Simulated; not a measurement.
# Tl4Ca2Pt8, r2SCAN: a self-consistent calculation at fixed positions

Program: an electronic-structure code (development build), plane waves with its own PAW datasets. The cell is a known structure type with other elements put in, at an estimated volume. It was generated, and needn't be a real material.

## Input

Lengths are in Å, energies in eV and positions fractional. Keys for the starting density, mixing and convergence are left out.

```yaml
crystal:
  lattice:
    - [3.585672, 0.0, 0.0]
    - [1.792836, -5.942155, 0.0]
    - [0.0, 0.0, -11.298829]
  atoms:
    - { symbol: Tl, position: [0.3652, 0.2696, 0.9275] }
    - { symbol: Tl, position: [0.6348, 0.7304, 0.4275] }
    - { symbol: Tl, position: [0.6348, 0.7304, 0.0725] }
    - { symbol: Tl, position: [0.3652, 0.2696, 0.5725] }
    - { symbol: Ca, position: [0.1076, 0.7848, 0.75] }
    - { symbol: Ca, position: [0.8924, 0.2152, 0.25] }
    - { symbol: Pt, position: [0.287, 0.426, 0.372] }
    - { symbol: Pt, position: [0.713, 0.574, 0.872] }
    - { symbol: Pt, position: [0.713, 0.574, 0.628] }
    - { symbol: Pt, position: [0.287, 0.426, 0.128] }
    - { symbol: Pt, position: [0.0, 0.0, 0.0] }
    - { symbol: Pt, position: [0.0, 0.0, 0.5] }
    - { symbol: Pt, position: [0.461, 0.078, 0.75] }
    - { symbol: Pt, position: [0.539, 0.922, 0.25] }
kpoints:
  mp_grid: { grid: [5, 3, 2], shift: [0.0, 0.0, 0.0] }
magnetization:
  spin_polarized: false
scf:
  occupations: { method: fermi_dirac, width: 0.052 }
  lower_state_search: "off"
hamiltonian:
  pseudopotentials: { kind: paw }
  xc: r2scan
basis:
  ecutwfc: 500
```

## Result

- Free energy: -149761.5898 eV per cell, -10697.2564 eV per atom (its zero depends on the PAW datasets)
- Energy extrapolated to zero smearing: -149761.5640 eV per cell
- Valence electrons: 216
- k-points at the start of the run: 16
- Spin: not polarised

Electrons near each atom are the smooth valence density's integral over a sphere (radii in Å: Tl 1.40, Ca 1.40, Pt 1.40). The spheres may overlap, only waves up to 11 Å⁻¹ are summed, and the values aren't ionic charges.

| Atom | Electrons |
|---|---|
| Tl 1 | 12.06 |
| Tl 2 | 12.06 |
| Tl 3 | 12.06 |
| Tl 4 | 12.06 |
| Ca 5 | 9.25 |
| Ca 6 | 9.25 |
| Pt 7 | 17.32 |
| Pt 8 | 17.32 |
| Pt 9 | 17.32 |
| Pt 10 | 17.32 |
| Pt 11 | 17.27 |
| Pt 12 | 17.27 |
| Pt 13 | 17.54 |
| Pt 14 | 17.54 |

Long-wave Fourier components of the smooth valence density, as its integral over the cell times exp(-iG·r), in electrons:

| h k l | d, Å | Re | Im |
|---|---|---|---|
| 0 1 0 | 5.942 | 1.31 | 0.00 |
| 0 0 2 | 5.649 | 7.11 | 0.00 |
| 0 1 1 | 5.259 | -2.92 | 0.00 |
| 0 1 -1 | 5.259 | 2.92 | 0.00 |
| 0 1 2 | 4.094 | -0.78 | 0.00 |
| 0 1 -2 | 4.094 | -0.78 | 0.00 |
| 1 0 0 | 3.433 | -21.5 | 0.00 |
| 1 1 0 | 3.433 | -21.5 | 0.00 |
| 1 0 1 | 3.285 | -9.81 | 0.00 |
| 1 0 -1 | 3.285 | 9.81 | 0.00 |
| 1 1 1 | 3.285 | 9.81 | 0.00 |
| 1 1 -1 | 3.285 | -9.81 | 0.00 |
| 0 1 3 | 3.181 | 15.4 | 0.00 |
| 0 1 -3 | 3.181 | -15.4 | 0.00 |

This state isn't known to be the ground state.
